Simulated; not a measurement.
# Sr2F2Pb2P2, PBE: a self-consistent calculation at fixed positions

Program: an electronic-structure code (development build), plane waves with its own PAW datasets. The cell is a known structure type with other elements put in, then strained and with its atoms displaced. It was generated, and needn't be a real material.

## Input

Lengths are in Å, energies in eV and positions fractional. Keys for the starting density, mixing and convergence are left out.

```yaml
crystal:
  lattice:
    - [4.308706, -0.030067, -0.015683]
    - [-0.030067, 4.39632, 0.049335]
    - [-0.035055, 0.110275, 9.556351]
  atoms:
    - { symbol: Sr, position: [0.323252, 0.249433, 0.353794] }
    - { symbol: Sr, position: [0.739693, 0.665119, 0.635033] }
    - { symbol: F, position: [0.245898, 0.701721, 0.510573] }
    - { symbol: F, position: [0.729659, 0.29905, 0.4989] }
    - { symbol: Pb, position: [0.23045, 0.733608, 0.00471] }
    - { symbol: Pb, position: [0.747513, 0.261454, 0.009943] }
    - { symbol: P, position: [0.766508, 0.650931, 0.20362] }
    - { symbol: P, position: [0.249825, 0.276193, 0.829728] }
kpoints:
  mp_grid: { grid: [4, 4, 2], shift: [0.0, 0.0, 0.0] }
magnetization:
  spin_polarized: false
scf:
  occupations: { method: fermi_dirac }
hamiltonian:
  pseudopotentials: { kind: paw }
  xc: pbe
basis:
  ecutwfc: 420
```

## Result

- Free energy: -34034.2214 eV per cell, -4254.2777 eV per atom (its zero depends on the PAW datasets)
- Energy extrapolated to zero smearing: -34034.1984 eV per cell
- Valence electrons: 72
- k-points at the start of the run: 20
- Spin: not polarised

Electrons near each atom are the smooth valence density's integral over a sphere (radii in Å: Sr 1.40, F 0.96, Pb 1.40, P 1.39). The spheres may overlap, only waves up to 11 Å⁻¹ are summed, and the values aren't ionic charges.

| Atom | Electrons |
|---|---|
| Sr 1 | 8.07 |
| Sr 2 | 8.15 |
| F 3 | 6.71 |
| F 4 | 6.77 |
| Pb 5 | 12.18 |
| Pb 6 | 12.23 |
| P 7 | 4.48 |
| P 8 | 4.47 |

Long-wave Fourier components of the smooth valence density, as its integral over the cell times exp(-iG·r), in electrons:

| h k l | d, Å | Re | Im |
|---|---|---|---|
| 0 0 1 | 9.554 | 4.34 | -1.58 |
| 0 0 2 | 4.777 | 26.3 | -1.91 |
| 0 1 0 | 4.395 | -11.4 | -1.47 |
| 1 0 0 | 4.308 | -2.55 | 0.68 |
| 0 1 1 | 4.028 | -1.23 | -1.69 |
| 0 1 -1 | 3.959 | 8.26 | 0.70 |
| 1 0 -1 | 3.938 | 6.34 | -2.69 |
| 1 0 1 | 3.917 | 0.85 | 0.42 |
| 0 1 2 | 3.272 | 9.30 | 3.80 |
| 1 0 -2 | 3.211 | -11.2 | 1.93 |
| 0 1 -2 | 3.199 | -15.2 | -2.76 |
| 1 0 2 | 3.188 | 12.5 | -2.06 |
| 0 0 3 | 3.185 | 9.50 | 0.98 |
| 1 -1 0 | 3.098 | -14.1 | -6.93 |

This state isn't known to be the ground state.
